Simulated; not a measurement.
# LuPb2, a composed functional: a self-consistent calculation at fixed positions

Program: an electronic-structure code (development build), plane waves with its own PAW datasets. The cell is strained, with displaced atoms. It was generated, and needn't be a real material.

## Input

Lengths are in Å, energies in eV and positions fractional. Keys for the starting density, mixing and convergence are left out.

```yaml
crystal:
  lattice:
    - [-0.019992, 3.678975, -0.046464]
    - [3.574313, -0.019992, 0.020923]
    - [1.740125, 1.911734, -6.566417]
  atoms:
    - { symbol: Lu, position: [0.003388, 0.010595, 0.000556] }
    - { symbol: Pb, position: [0.323246, 0.292314, 0.348863] }
    - { symbol: Pb, position: [0.675991, 0.672227, 0.681142] }
kpoints:
  mp_grid: { grid: [3, 3, 2], shift: [0, 0, 0] }
magnetization:
  spin_polarized: false
scf:
  occupations: { method: fermi_dirac }
hamiltonian:
  pseudopotentials: { kind: paw }
  xc:
    exchange: pbe
    correlation: pbe
    exx: { coeff: 0.367, omega: 0.243 }
basis:
  ecutwfc: 420
```

## Result

The hybrid ran on the mesh above. Its free energy and density were then corrected to a 5×5×3 mesh, by adding the change that a PBE run showed between the two meshes.

- Free energy: -38556.2495 eV per cell, -12852.0832 eV per atom (its zero depends on the PAW datasets)
- Valence electrons: 53
- k-points at the start of the run: 10
- Spin: not polarised

Electrons near each atom are the smooth valence density's integral over a sphere (radii in Å: Lu 1.40, Pb 1.40). The spheres may overlap, only waves up to 11 Å⁻¹ are summed, and the values aren't ionic charges.

| Atom | Electrons |
|---|---|
| Lu 1 | 22.69 |
| Pb 2 | 12.02 |
| Pb 3 | 12.06 |

Long-wave Fourier components of the smooth valence density, as its integral over the cell times exp(-iG·r), in electrons:

| h k l | d, Å | Re | Im |
|---|---|---|---|
| 0 0 1 | 6.552 | 10.5 | 1.07 |
| 1 0 1 | 3.564 | 9.05 | 0.42 |
| 1 0 0 | 3.518 | 10.8 | -0.41 |
| 0 1 0 | 3.458 | 12.0 | -1.93 |
| 0 1 1 | 3.438 | 7.73 | -1.48 |
| 0 0 2 | 3.276 | 10.0 | 1.41 |
| 1 0 2 | 2.849 | 30.4 | -3.07 |
| 0 1 -1 | 2.781 | 29.6 | 1.75 |
| 1 0 -1 | 2.779 | 30.0 | 1.03 |
| 0 1 2 | 2.751 | 29.6 | -2.23 |
| 1 -1 0 | 2.577 | 27.8 | -0.65 |
| 1 1 1 | 2.549 | 27.3 | -1.17 |
| 1 -1 1 | 2.420 | 8.33 | 1.95 |
| 1 1 2 | 2.383 | 11.0 | -1.13 |

This state isn't known to be the ground state.
